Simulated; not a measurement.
# Rh2Pt4H4, PBE: a self-consistent calculation at fixed positions

Program: an electronic-structure code (development build), plane waves with its own PAW datasets. The cell is a crystal's, with a point defect. It was generated, and needn't be a real material.

## Input

Lengths are in Å, energies in eV and positions fractional. Keys for the starting density, mixing and convergence are left out.

```yaml
crystal:
  lattice:
    - [5.577777, 0.005622, -0.082083]
    - [0.004986, 4.900233, -0.012902]
    - [-0.049889, -0.008842, 3.382481]
  atoms:
    - { symbol: Rh, position: [0.998337, 0.005994, 0.994278] }
    - { symbol: Pt, position: [0.493232, 0.495888, 0.498042] }
    - { symbol: Pt, position: [0.348901, 0.233327, 0.99836] }
    - { symbol: Pt, position: [0.638864, 0.75818, 0.002356] }
    - { symbol: Rh, position: [0.85858, 0.2552, 0.500542] }
    - { symbol: Pt, position: [0.14404, 0.740625, 0.503985] }
    - { symbol: H, position: [0.528169, 0.031667, 0.991268] }
    - { symbol: H, position: [0.472892, 0.965576, 0.999021] }
    - { symbol: H, position: [0.017632, 0.460674, 0.505898] }
    - { symbol: H, position: [0.974533, 0.534749, 0.497688] }
kpoints:
  mp_grid: { grid: [3, 4, 5], shift: [0.5, 0.5, 0.0] }
magnetization:
  spin_polarized: false
scf:
  occupations: { method: fermi_dirac }
  lower_state_search: "off"
hamiltonian:
  pseudopotentials: { kind: paw }
  xc: pbe
basis:
  ecutwfc: 420
```

## Result

- Free energy: -62929.0109 eV per cell, -6292.9011 eV per atom (its zero depends on the PAW datasets)
- Energy extrapolated to zero smearing: -62928.9363 eV per cell
- Valence electrons: 110
- k-points at the start of the run: 30
- Spin: not polarised

Electrons near each atom are the smooth valence density's integral over a sphere (radii in Å: Rh 1.40, Pt 1.40, H 0.66). The spheres may overlap, only waves up to 11 Å⁻¹ are summed, and the values aren't ionic charges.

| Atom | Electrons |
|---|---|
| Rh 1 | 17.82 |
| Pt 2 | 18.53 |
| Pt 3 | 18.31 |
| Pt 4 | 18.26 |
| Rh 5 | 17.54 |
| Pt 6 | 18.18 |
| H 7 | 1.58 |
| H 8 | 1.62 |
| H 9 | 1.58 |
| H 10 | 1.56 |

Long-wave Fourier components of the smooth valence density, as its integral over the cell times exp(-iG·r), in electrons:

| h k l | d, Å | Re | Im |
|---|---|---|---|
| 1 0 0 | 5.576 | -0.67 | -1.85 |
| 0 1 0 | 4.900 | 0.38 | -0.30 |
| 1 1 0 | 3.684 | 19.9 | -0.61 |
| 1 -1 0 | 3.677 | 20.7 | 1.27 |
| 0 0 1 | 3.381 | -0.04 | 0.62 |
| 1 0 -1 | 2.930 | -8.07 | -0.50 |
| 1 0 1 | 2.854 | -7.15 | 0.88 |
| 0 1 -1 | 2.790 | 25.1 | -0.55 |
| 2 0 0 | 2.788 | 13.2 | 0.77 |
| 0 1 1 | 2.776 | 25.1 | 0.43 |
| 1 1 -1 | 2.521 | -28.2 | -2.19 |
| 1 -1 -1 | 2.509 | 27.5 | 0.19 |
| 1 -1 1 | 2.470 | 27.5 | 0.05 |
| 1 1 1 | 2.463 | -27.9 | -1.36 |

This state isn't known to be the ground state.
